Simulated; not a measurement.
# C3H2, PBE: a self-consistent calculation at fixed positions

Program: an electronic-structure code (development build), plane waves with its own PAW datasets. The system is an isolated atom, molecule or cluster in a periodic box.

## Input

Lengths are in Å, energies in eV and positions fractional. Keys for the starting density, mixing and convergence are left out.

```yaml
crystal:
  lattice:
    - [11.379509, 0.0, 0.0]
    - [0.0, 12.217454, 0.0]
    - [0.0, 0.0, 12.198544]
  atoms:
    - { symbol: C, position: [0.54368615, 0.49899195, 0.522879427], spin: 0.0 }
    - { symbol: C, position: [0.564991012, 0.424381298, 0.441934801], spin: 1.0 }
    - { symbol: C, position: [0.520568492, 0.569486503, 0.598363076], spin: 1.0 }
    - { symbol: H, position: [0.49348385, 0.398968981, 0.389524818], spin: 0.0 }
    - { symbol: H, position: [0.435008988, 0.601031019, 0.610475182], spin: 0.0 }
kpoints:
  mp_grid: { grid: [1, 1, 1], shift: [0.0, 0.0, 0.0] }
magnetization:
  spin_polarized: true
scf:
  occupations: { method: fermi_dirac }
hamiltonian:
  pseudopotentials: { kind: paw }
  xc: pbe
basis:
  ecutwfc: 420
```

## Result

- Free energy: -778.5406 eV per cell, -155.7081 eV per atom (its zero depends on the PAW datasets)
- Energy extrapolated to zero smearing: -778.5382 eV per cell
- Valence electrons: 14
- k-points at the start of the run: 1
- Spin: collinear, with every site's spin moment under 0.01 μB

Electrons near each atom are the smooth valence density's integral over a sphere (radii in Å: C 1.06, H 0.66). The spheres may overlap, only waves up to 11 Å⁻¹ are summed, and the values aren't ionic charges.

| Atom | Electrons |
|---|---|
| C 1 | 4.52 |
| C 2 | 4.07 |
| C 3 | 4.27 |
| H 4 | 0.85 |
| H 5 | 0.87 |

Long-wave Fourier components of the smooth valence density, as its integral over the cell times exp(-iG·r), in electrons:

| h k l | d, Å | Re | Im |
|---|---|---|---|
| 0 1 0 | 12.217 | -12.3 | -0.17 |
| 0 0 1 | 12.198 | -12.1 | 1.45 |
| 1 0 0 | 11.380 | -12.8 | 2.84 |
| 0 1 1 | 8.632 | 8.47 | -0.98 |
| 0 1 -1 | 8.632 | 12.9 | 1.70 |
| 1 1 0 | 8.327 | 12.0 | -2.50 |
| 1 -1 0 | 8.327 | 10.6 | -2.59 |
| 1 0 1 | 8.321 | 11.3 | -4.00 |
| 1 0 -1 | 8.321 | 10.7 | -1.14 |
| 1 1 1 | 6.877 | -8.58 | 3.13 |
| 1 1 -1 | 6.877 | -12.2 | 1.04 |
| 1 -1 1 | 6.877 | -11.4 | 4.14 |
| 1 -1 -1 | 6.877 | -6.93 | 0.96 |
| 0 2 0 | 6.109 | 8.24 | 0.21 |

This state isn't known to be the ground state.
